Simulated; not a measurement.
# Au8B2Y2, r2SCAN: a self-consistent calculation at fixed positions

Program: an electronic-structure code (development build), plane waves with its own PAW datasets. The cell is a known structure type with other elements put in, then strained and with its atoms displaced. It was generated, and needn't be a real material.

## Input

Lengths are in Å, energies in eV and positions fractional. Keys for the starting density, mixing and convergence are left out.

```yaml
crystal:
  lattice:
    - [2.38082, 4.286847, 0.03122]
    - [-2.405795, 4.301266, 0.004482]
    - [0.041269, 0.031814, 7.747326]
  atoms:
    - { symbol: Au, position: [0.277722, 0.311913, 0.008236] }
    - { symbol: Au, position: [0.684429, 0.668843, 0.002162] }
    - { symbol: B, position: [0.355689, 0.334237, 0.458515] }
    - { symbol: B, position: [0.585902, 0.680466, 0.477336] }
    - { symbol: "Y", position: [0.00766, 0.013985, 0.971602] }
    - { symbol: Au, position: [0.426965, 0.554594, 0.271255] }
    - { symbol: Au, position: [0.514269, 0.034287, 0.312941] }
    - { symbol: Au, position: [0.005911, 0.465187, 0.283493] }
    - { symbol: Au, position: [0.974475, 0.560296, 0.721517] }
    - { symbol: Au, position: [0.490588, 0.97466, 0.646276] }
    - { symbol: Au, position: [0.543363, 0.524347, 0.705052] }
    - { symbol: "Y", position: [0.971274, 0.032563, 0.479148] }
kpoints:
  mp_grid: { grid: [4, 4, 3], shift: [0.5, 0.5, 0.5] }
magnetization:
  spin_polarized: false
scf:
  occupations: { method: gaussian, width: 0.0406 }
  lower_state_search: "off"
hamiltonian:
  pseudopotentials: { kind: paw }
  xc: r2scan
basis:
  ecutwfc: 500
```

## Result

- Free energy: -113318.4976 eV per cell, -9443.2081 eV per atom (its zero depends on the PAW datasets)
- Energy extrapolated to zero smearing: -113318.4944 eV per cell
- Valence electrons: 180
- k-points at the start of the run: 24
- Spin: not polarised

Electrons near each atom are the smooth valence density's integral over a sphere (radii in Å: Au 1.40, B 1.15, Y 1.40). The spheres may overlap, only waves up to 11 Å⁻¹ are summed, and the values aren't ionic charges.

| Atom | Electrons |
|---|---|
| Au 1 | 18.61 |
| Au 2 | 18.59 |
| B 3 | 4.57 |
| B 4 | 4.19 |
| Y 5 | 9.21 |
| Au 6 | 19.10 |
| Au 7 | 19.48 |
| Au 8 | 19.18 |
| Au 9 | 18.96 |
| Au 10 | 19.45 |
| Au 11 | 19.20 |
| Y 12 | 9.45 |

Long-wave Fourier components of the smooth valence density, as its integral over the cell times exp(-iG·r), in electrons:

| h k l | d, Å | Re | Im |
|---|---|---|---|
| 0 0 1 | 7.747 | -1.60 | -4.38 |
| 1 1 0 | 4.294 | -37.1 | -7.86 |
| 0 1 0 | 4.191 | -27.7 | 5.78 |
| 1 0 0 | 4.170 | -24.2 | -0.91 |
| 0 0 2 | 3.873 | -20.3 | -2.72 |
| 1 1 1 | 3.769 | 2.16 | -1.53 |
| 1 1 -1 | 3.742 | -14.6 | -3.76 |
| 0 1 -1 | 3.695 | -2.53 | -1.44 |
| 1 0 1 | 3.693 | -2.67 | -0.29 |
| 0 1 1 | 3.678 | -23.4 | -1.95 |
| 1 0 -1 | 3.651 | 19.1 | -4.57 |
| 1 1 2 | 2.888 | -1.60 | 0.12 |
| 1 1 -2 | 2.864 | 9.45 | -7.15 |
| 1 0 2 | 2.857 | 11.7 | 9.34 |

This state isn't known to be the ground state.
